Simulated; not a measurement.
# Dy4B, a composed functional: a self-consistent calculation at fixed positions

Program: an electronic-structure code (development build), plane waves with its own PAW datasets. The cell is a known structure type with other elements put in, then strained and with its atoms displaced. It was generated, and needn't be a real material.

## Input

Lengths are in Å, energies in eV and positions fractional. Keys for the starting density, mixing and convergence are left out.

```yaml
crystal:
  lattice:
    - [4.746824, -0.001605, 0.024636]
    - [-0.001605, 4.714364, 0.003219]
    - [0.024636, 0.003219, 4.770606]
  atoms:
    - { symbol: Dy, position: [0.031618, 0.967664, 0.954978] }
    - { symbol: Dy, position: [0.005233, 0.491718, 0.470516] }
    - { symbol: Dy, position: [0.470516, 0.029998, 0.456864] }
    - { symbol: Dy, position: [0.519516, 0.491271, 0.993599] }
    - { symbol: B, position: [0.471448, 0.504277, 0.500021] }
kpoints:
  mp_grid: { grid: [4, 4, 4], shift: [0.0, 0.0, 0.0] }
magnetization:
  spin_polarized: false
scf:
  occupations: { method: fermi_dirac }
  lower_state_search: "off"
hamiltonian:
  pseudopotentials: { kind: paw }
  xc: { exchange: { rpw86: 0.59, pbe: 0.41 }, correlation: pbe }
basis:
  ecutwfc: 420
```

## Result

- Free energy: -42717.4249 eV per cell, -8543.4850 eV per atom (its zero depends on the PAW datasets)
- Energy extrapolated to zero smearing: -42716.1695 eV per cell
- Valence electrons: 83
- k-points at the start of the run: 36
- Spin: not polarised

Electrons near each atom are the smooth valence density's integral over a sphere (radii in Å: Dy 1.40, B 1.15). The spheres may overlap, only waves up to 11 Å⁻¹ are summed, and the values aren't ionic charges.

| Atom | Electrons |
|---|---|
| Dy 1 | 18.06 |
| Dy 2 | 18.24 |
| Dy 3 | 18.24 |
| Dy 4 | 18.20 |
| B 5 | 3.06 |

Long-wave Fourier components of the smooth valence density, as its integral over the cell times exp(-iG·r), in electrons:

| h k l | d, Å | Re | Im |
|---|---|---|---|
| 0 0 1 | 4.770 | -2.20 | -2.17 |
| 1 0 0 | 4.747 | -2.30 | -5.21 |
| 0 1 0 | 4.714 | -2.97 | -1.47 |
| 1 0 1 | 3.382 | 0.50 | 6.56 |
| 0 1 1 | 3.356 | -0.10 | 7.11 |
| 0 1 -1 | 3.351 | 3.01 | 2.92 |
| 1 0 -1 | 3.348 | 0.63 | -1.97 |
| 1 -1 0 | 3.346 | 1.41 | -11.2 |
| 1 1 0 | 3.344 | 1.69 | -0.75 |
| 1 1 1 | 2.749 | 44.9 | 8.32 |
| 1 -1 1 | 2.748 | 43.4 | 5.01 |
| 1 -1 -1 | 2.731 | 42.4 | -12.2 |
| 1 1 -1 | 2.728 | 44.7 | -9.85 |
| 0 0 2 | 2.385 | 39.0 | 15.7 |

This state isn't known to be the ground state.
